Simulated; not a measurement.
# Fe2Cd2Sb2F2, PBE: a self-consistent calculation at fixed positions

Program: an electronic-structure code (development build), plane waves with its own PAW datasets. The cell is a known structure type with other elements put in, then strained and with its atoms displaced. It was generated, and needn't be a real material.

## Input

Lengths are in Å, energies in eV and positions fractional. Keys for the starting density, mixing and convergence are left out.

```yaml
crystal:
  lattice:
    - [4.113975, -0.007902, -0.001229]
    - [-0.007902, 4.083305, -0.016792]
    - [-0.002614, -0.035717, 8.736817]
  atoms:
    - { symbol: Fe, position: [0.193575, 0.227247, 0.338891], spin: 4, spin_axis: [0.44705, -0.00452, 0.8945] }
    - { symbol: Fe, position: [0.722976, 0.774165, 0.659887], spin: 4, spin_axis: [0.44738, 0.0028, -0.89434] }
    - { symbol: Cd, position: [0.306357, 0.80422, 0.014089] }
    - { symbol: Cd, position: [0.758983, 0.192843, 0.997614] }
    - { symbol: Sb, position: [0.282724, 0.268107, 0.827841] }
    - { symbol: Sb, position: [0.762465, 0.720999, 0.171036] }
    - { symbol: F, position: [0.204293, 0.738407, 0.514945] }
    - { symbol: F, position: [0.712861, 0.161129, 0.474678] }
kpoints:
  mp_grid: { grid: [5, 5, 2], shift: [0.5, 0.5, 0.5] }
magnetization:
  noncollinear: true
  spin_orbit: false
scf:
  occupations: { method: gaussian, width: 0.2447 }
hamiltonian:
  pseudopotentials: { kind: paw }
  xc: pbe
basis:
  ecutwfc: 420
```

## Result

- Free energy: -40046.8199 eV per cell, -5005.8525 eV per atom (its zero depends on the PAW datasets)
- Energy extrapolated to zero smearing: -40046.7358 eV per cell
- Valence electrons: 116
- k-points at the start of the run: 25
- Spin: spinor wavefunctions
- Total spin moment of the cell: about (0.0, 0.0, 0.0) μB

Electrons near each atom are the smooth valence density's integral over a sphere (radii in Å: Fe 1.40, Cd 1.40, Sb 1.40, F 0.96). The spheres may overlap, only waves up to 11 Å⁻¹ are summed, and the values aren't ionic charges. The spin moments are the program's own, under a smooth weight round each atom that overlaps its neighbours', so an atom can show some of a neighbour's spin and they needn't add up to the total.

| Atom | Electrons | Spin moment (x, y, z), μB |
|---|---|---|
| Fe 1 | 14.69 | 0.02, -0.01, 3.20 |
| Fe 2 | 14.71 | 0.00, 0.01, -3.21 |
| Cd 3 | 19.46 | 0.00, 0.00, 0.00 |
| Cd 4 | 19.44 | 0.00, 0.00, 0.00 |
| Sb 5 | 13.46 | 0.00, 0.00, -0.03 |
| Sb 6 | 13.58 | 0.00, 0.00, 0.04 |
| F 7 | 6.61 | 0.00, 0.00, -0.03 |
| F 8 | 6.63 | 0.00, 0.00, 0.02 |

Long-wave Fourier components of the smooth valence density, as its integral over the cell times exp(-iG·r), in electrons:

| h k l | d, Å | Re | Im |
|---|---|---|---|
| 0 0 1 | 8.737 | 21.1 | -1.84 |
| 0 0 2 | 4.368 | 20.4 | -1.76 |
| 1 0 0 | 4.114 | -3.36 | 1.87 |
| 0 1 0 | 4.083 | 14.3 | 0.90 |
| 1 0 -1 | 3.723 | -4.28 | 7.99 |
| 1 0 1 | 3.721 | -8.73 | -6.58 |
| 0 1 -1 | 3.711 | 6.94 | -0.76 |
| 0 1 1 | 3.688 | 1.58 | -1.15 |
| 1 0 -2 | 2.996 | -32.7 | -2.49 |
| 0 1 -2 | 2.995 | -28.3 | 0.42 |
| 1 0 2 | 2.994 | 25.0 | 4.17 |
| 0 1 2 | 2.971 | 51.0 | 1.89 |
| 0 0 3 | 2.912 | 20.6 | -3.78 |
| 1 -1 0 | 2.904 | 2.88 | 8.93 |

This state isn't known to be the ground state.
